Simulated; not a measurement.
# Hf10Sn6, BLYP: a self-consistent calculation at fixed positions

Program: an electronic-structure code (development build), plane waves with its own PAW datasets. The cell is strained, with displaced atoms. It was generated, and needn't be a real material.

## Input

Lengths are in Å, energies in eV and positions fractional. Keys for the starting density, mixing and convergence are left out.

```yaml
crystal:
  lattice:
    - [8.718997, -0.045123, 0.047324]
    - [-4.398576, 7.195483, 0.048939]
    - [0.032841, 0.058176, 5.860871]
  atoms:
    - { symbol: Hf, position: [0.341465, 0.694886, 0.997539] }
    - { symbol: Hf, position: [0.667911, 0.330786, 0.517916] }
    - { symbol: Hf, position: [0.649154, 0.342195, 0.977599] }
    - { symbol: Hf, position: [0.344279, 0.679525, 0.49113] }
    - { symbol: Sn, position: [0.615195, 0.012824, 0.288187] }
    - { symbol: Sn, position: [0.594276, 0.602293, 0.75789] }
    - { symbol: Sn, position: [0.989149, 0.59005, 0.294316] }
    - { symbol: Sn, position: [0.377363, 0.005987, 0.76561] }
    - { symbol: Sn, position: [0.380408, 0.401045, 0.23983] }
    - { symbol: Sn, position: [0.978035, 0.389234, 0.724262] }
    - { symbol: Hf, position: [0.226735, 0.987454, 0.221184] }
    - { symbol: Hf, position: [0.226555, 0.204597, 0.760704] }
    - { symbol: Hf, position: [0.990083, 0.232725, 0.232135] }
    - { symbol: Hf, position: [0.761678, 0.968612, 0.7951] }
    - { symbol: Hf, position: [0.76286, 0.778834, 0.232249] }
    - { symbol: Hf, position: [0.985669, 0.770994, 0.741394] }
kpoints:
  mp_grid: { grid: [3, 3, 3], shift: [0.5, 0.5, 0.5] }
magnetization:
  spin_polarized: false
scf:
  occupations: { method: cold, width: 0.0377 }
  lower_state_search: "off"
hamiltonian:
  pseudopotentials: { kind: paw }
  xc: blyp
basis:
  ecutwfc: 420
```

## Result

- Free energy: -193694.0841 eV per cell, -12105.8803 eV per atom (its zero depends on the PAW datasets)
- Energy extrapolated to zero smearing: -193694.0841 eV per cell
- Valence electrons: 344
- k-points at the start of the run: 14
- Spin: not polarised

Electrons near each atom are the smooth valence density's integral over a sphere (radii in Å: Hf 1.40, Sn 1.40). The spheres may overlap, only waves up to 11 Å⁻¹ are summed, and the values aren't ionic charges.

| Atom | Electrons |
|---|---|
| Hf 1 | 24.05 |
| Hf 2 | 24.19 |
| Hf 3 | 24.11 |
| Hf 4 | 24.08 |
| Sn 5 | 12.62 |
| Sn 6 | 12.65 |
| Sn 7 | 12.56 |
| Sn 8 | 12.71 |
| Sn 9 | 12.51 |
| Sn 10 | 12.50 |
| Hf 11 | 23.86 |
| Hf 12 | 23.91 |
| Hf 13 | 23.87 |
| Hf 14 | 23.97 |
| Hf 15 | 23.87 |
| Hf 16 | 23.89 |

Long-wave Fourier components of the smooth valence density, as its integral over the cell times exp(-iG·r), in electrons:

| h k l | d, Å | Re | Im |
|---|---|---|---|
| 1 -1 0 | 7.486 | -0.17 | -4.49 |
| 1 0 0 | 7.415 | -7.06 | 4.82 |
| 0 1 0 | 7.171 | 5.60 | 7.72 |
| 0 0 1 | 5.860 | 10.5 | 5.18 |
| 1 0 1 | 4.643 | -8.20 | -4.89 |
| 1 -1 -1 | 4.616 | -1.58 | -5.21 |
| 1 -1 1 | 4.612 | 28.9 | 7.47 |
| 0 1 1 | 4.583 | 14.1 | 0.67 |
| 1 0 -1 | 4.553 | 0.97 | 1.73 |
| 0 1 -1 | 4.494 | 11.3 | -0.23 |
| 2 -1 0 | 4.359 | 17.6 | 4.12 |
| 1 -2 0 | 4.211 | 39.5 | 0.52 |
| 1 1 0 | 4.173 | 24.5 | -11.0 |
| 2 -2 0 | 3.743 | -46.0 | -2.03 |

This state isn't known to be the ground state.
